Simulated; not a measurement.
# K4Pb2Cd2, PBE: a self-consistent calculation at fixed positions

Program: an electronic-structure code (development build), plane waves with its own PAW datasets. The cell is strained, with displaced atoms. It was generated, and needn't be a real material.

## Input

Lengths are in Å, energies in eV and positions fractional. Keys for the starting density, mixing and convergence are left out.

```yaml
crystal:
  lattice:
    - [-6.375526, 0.005519, 0.00156]
    - [0.002352, -4.258492, 5.435929]
    - [-0.004998, 4.261186, 5.438044]
  atoms:
    - { symbol: K, position: [0.746495, 0.327083, 0.014576] }
    - { symbol: K, position: [0.218809, 0.018637, 0.3181] }
    - { symbol: K, position: [0.752698, 0.960305, 0.687544] }
    - { symbol: K, position: [0.247005, 0.690237, 0.95082] }
    - { symbol: Pb, position: [0.737978, 0.781548, 0.228305] }
    - { symbol: Pb, position: [0.258707, 0.230783, 0.747731] }
    - { symbol: Cd, position: [0.01119, 0.492216, 0.485224] }
    - { symbol: Cd, position: [0.51465, 0.488909, 0.496422] }
kpoints:
  mp_grid: { grid: [3, 3, 3], shift: [0.0, 0.5, 0.5] }
magnetization:
  spin_polarized: false
scf:
  occupations: { method: fermi_dirac }
  lower_state_search: "off"
hamiltonian:
  pseudopotentials: { kind: paw }
  xc: pbe
basis:
  ecutwfc: 420
```

## Result

- Free energy: -46474.1038 eV per cell, -5809.2630 eV per atom (its zero depends on the PAW datasets)
- Energy extrapolated to zero smearing: -46474.0772 eV per cell
- Valence electrons: 104
- k-points at the start of the run: 14
- Spin: not polarised

Electrons near each atom are the smooth valence density's integral over a sphere (radii in Å: K 1.40, Pb 1.40, Cd 1.40). The spheres may overlap, only waves up to 11 Å⁻¹ are summed, and the values aren't ionic charges.

| Atom | Electrons |
|---|---|
| K 1 | 7.83 |
| K 2 | 7.84 |
| K 3 | 7.84 |
| K 4 | 7.83 |
| Pb 5 | 12.12 |
| Pb 6 | 12.16 |
| Cd 7 | 18.75 |
| Cd 8 | 18.78 |

Long-wave Fourier components of the smooth valence density, as its integral over the cell times exp(-iG·r), in electrons:

| h k l | d, Å | Re | Im |
|---|---|---|---|
| 0 0 1 | 6.708 | -26.1 | -0.27 |
| 0 1 0 | 6.705 | -23.9 | -0.96 |
| 1 0 0 | 6.375 | 0.04 | 0.52 |
| 0 1 1 | 5.437 | 41.0 | 4.07 |
| 1 0 1 | 4.625 | 10.8 | -0.32 |
| 1 -1 0 | 4.623 | 12.3 | -0.52 |
| 1 1 0 | 4.618 | -9.96 | 0.01 |
| 1 0 -1 | 4.617 | -12.1 | 3.66 |
| 0 1 -1 | 4.260 | 6.78 | 2.54 |
| 1 1 1 | 4.138 | -0.23 | 0.38 |
| 1 -1 -1 | 4.136 | -3.80 | 0.38 |
| 1 -1 1 | 3.545 | -17.4 | 0.18 |
| 1 1 -1 | 3.539 | 19.0 | -0.46 |
| 0 0 2 | 3.354 | 14.6 | 3.29 |

This state isn't known to be the ground state.
